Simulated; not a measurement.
# La3In, a composed functional: a self-consistent calculation at fixed positions

Program: an electronic-structure code (development build), plane waves with its own PAW datasets. The cell matches entry 1538828 of the Crystallography Open Database, at 1.026 times its volume per atom.

## Input

Lengths are in Å, energies in eV and positions fractional. Keys for the starting density, mixing and convergence are left out.

```yaml
crystal:
  lattice:
    - [5.128752, 0.0, 0.0]
    - [0.0, 5.128752, 0.0]
    - [0.0, 0.0, 5.128752]
  atoms:
    - { symbol: La, position: [0.0, 0.5, 0.5] }
    - { symbol: La, position: [0.5, 0.0, 0.5] }
    - { symbol: La, position: [0.5, 0.5, 0.0] }
    - { symbol: In, position: [0.0, 0.0, 0.0] }
kpoints:
  mp_grid: { grid: [4, 4, 4], shift: [0.5, 0.5, 0.5] }
magnetization:
  spin_polarized: false
scf:
  occupations: { method: fermi_dirac }
  lower_state_search: "off"
hamiltonian:
  pseudopotentials: { kind: paw }
  xc: { exchange: r2scan, correlation: pbe }
basis:
  ecutwfc: 500
```

## Result

- Free energy: -24404.8991 eV per cell, -6101.2248 eV per atom (its zero depends on the PAW datasets)
- Energy extrapolated to zero smearing: -24404.8219 eV per cell
- Valence electrons: 46
- k-points at the start of the run: 4
- Spin: not polarised

Electrons near each atom are the smooth valence density's integral over a sphere (radii in Å: La 1.40, In 1.40). The spheres may overlap, only waves up to 11 Å⁻¹ are summed, and the values aren't ionic charges.

| Atom | Electrons |
|---|---|
| La 1 | 8.24 |
| La 2 | 8.24 |
| La 3 | 8.24 |
| In 4 | 11.45 |

Long-wave Fourier components of the smooth valence density, as its integral over the cell times exp(-iG·r), in electrons:

| h k l | d, Å | Re | Im |
|---|---|---|---|
| 0 0 1 | 5.129 | 3.19 | 0.00 |
| 0 1 0 | 5.129 | 3.19 | 0.00 |
| 1 0 0 | 5.129 | 3.19 | 0.00 |
| 0 1 1 | 3.627 | 3.68 | 0.00 |
| 0 1 -1 | 3.627 | 3.68 | 0.00 |
| 1 0 1 | 3.627 | 3.68 | 0.00 |
| 1 0 -1 | 3.627 | 3.68 | 0.00 |
| 1 1 0 | 3.627 | 3.68 | 0.00 |
| 1 -1 0 | 3.627 | 3.68 | 0.00 |
| 1 1 1 | 2.961 | 18.9 | 0.00 |
| 1 1 -1 | 2.961 | 18.9 | 0.00 |
| 1 -1 1 | 2.961 | 18.9 | 0.00 |
| 1 -1 -1 | 2.961 | 18.9 | 0.00 |
| 0 0 2 | 2.564 | 15.1 | 0.00 |

This state isn't known to be the ground state.
